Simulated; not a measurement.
# Pb2V2O6, PBE +U: a self-consistent calculation at fixed positions

Program: an electronic-structure code (development build), plane waves with its own PAW datasets. The cell matches entry 4004042 of the Crystallography Open Database, at 1.012 times its volume per atom.

## Input

Lengths are in Å, energies in eV and positions fractional. Keys for the starting density, mixing and convergence are left out.

```yaml
crystal:
  lattice:
    - [3.81906093, 3.81906093, 0.0]
    - [3.81906093, -3.81906093, 0.0]
    - [0.0, 0.0, 4.69542764]
  atoms:
    - { symbol: Pb, position: [0.0, 0.0, 0.0], spin: 0.0 }
    - { symbol: Pb, position: [0.5, 0.5, 0.0], spin: 0.0 }
    - { symbol: V, position: [0.0, 0.5, 0.5668], spin: 2.0 }
    - { symbol: V, position: [0.5, 0.0, 0.5668], spin: -2.0 }
    - { symbol: O, position: [0.0, 0.5, 0.2102], spin: 0.0 }
    - { symbol: O, position: [0.5, 0.0, 0.2102], spin: 0.0 }
    - { symbol: O, position: [0.25, 0.25, 0.6889], spin: 0.0 }
    - { symbol: O, position: [0.75, 0.75, 0.6889], spin: 0.0 }
    - { symbol: O, position: [0.25, 0.75, 0.6889], spin: 0.0 }
    - { symbol: O, position: [0.75, 0.25, 0.6889], spin: 0.0 }
kpoints:
  mp_grid: { grid: [4, 4, 4], shift: [0.0, 0.0, 0.5] }
magnetization:
  spin_polarized: true
scf:
  occupations: { method: gaussian, width: 0.0548 }
hamiltonian:
  pseudopotentials: { kind: paw }
  xc: pbe
  hubbard:
    projectors: all-electron-ortho-atomic
    sites: [{ species: V, l: d, u_eff: 2.82 }]
basis:
  ecutwfc: 420
```

## Result

- Free energy: -33041.4107 eV per cell, -3304.1411 eV per atom (its zero depends on the PAW datasets)
- Energy extrapolated to zero smearing: -33041.4107 eV per cell
- Valence electrons: 90
- k-points at the start of the run: 12
- Spin: collinear
- Total spin moment of the cell: about 0.0 μB

Electrons near each atom are the smooth valence density's integral over a sphere (radii in Å: Pb 1.40, V 1.40, O 0.95). The spheres may overlap, only waves up to 11 Å⁻¹ are summed, and the values aren't ionic charges. The spin moments are the program's own, from other spheres that don't overlap.

| Atom | Electrons | Spin moment, μB |
|---|---|---|
| Pb 1 | 11.91 | 0.00 |
| Pb 2 | 11.91 | 0.00 |
| V 3 | 13.30 | 0.72 |
| V 4 | 13.30 | -0.72 |
| O 5 | 5.69 | -0.07 |
| O 6 | 5.69 | 0.07 |
| O 7 | 5.70 | 0.00 |
| O 8 | 5.70 | 0.00 |
| O 9 | 5.70 | 0.00 |
| O 10 | 5.70 | 0.00 |

Long-wave Fourier components of the smooth valence density, as its integral over the cell times exp(-iG·r), in electrons:

| h k l | d, Å | Re | Im |
|---|---|---|---|
| 0 0 1 | 4.695 | -3.69 | 17.9 |
| 1 1 0 | 3.819 | -10.5 | 0.00 |
| 1 -1 0 | 3.819 | -10.5 | 0.00 |
| 1 1 1 | 2.963 | 27.4 | 1.98 |
| 1 1 -1 | 2.963 | 27.4 | -1.98 |
| 1 -1 1 | 2.963 | 27.4 | 1.98 |
| 1 -1 -1 | 2.963 | 27.4 | -1.98 |
| 0 2 0 | 2.700 | 20.0 | 0.00 |
| 2 0 0 | 2.700 | 20.0 | 0.00 |
| 0 0 2 | 2.348 | 3.07 | -24.0 |
| 0 2 1 | 2.341 | 6.08 | -15.4 |
| 0 2 -1 | 2.341 | 6.08 | 15.4 |
| 2 0 1 | 2.341 | 6.08 | -15.4 |
| 2 0 -1 | 2.341 | 6.08 | 15.4 |

This state isn't known to be the ground state.
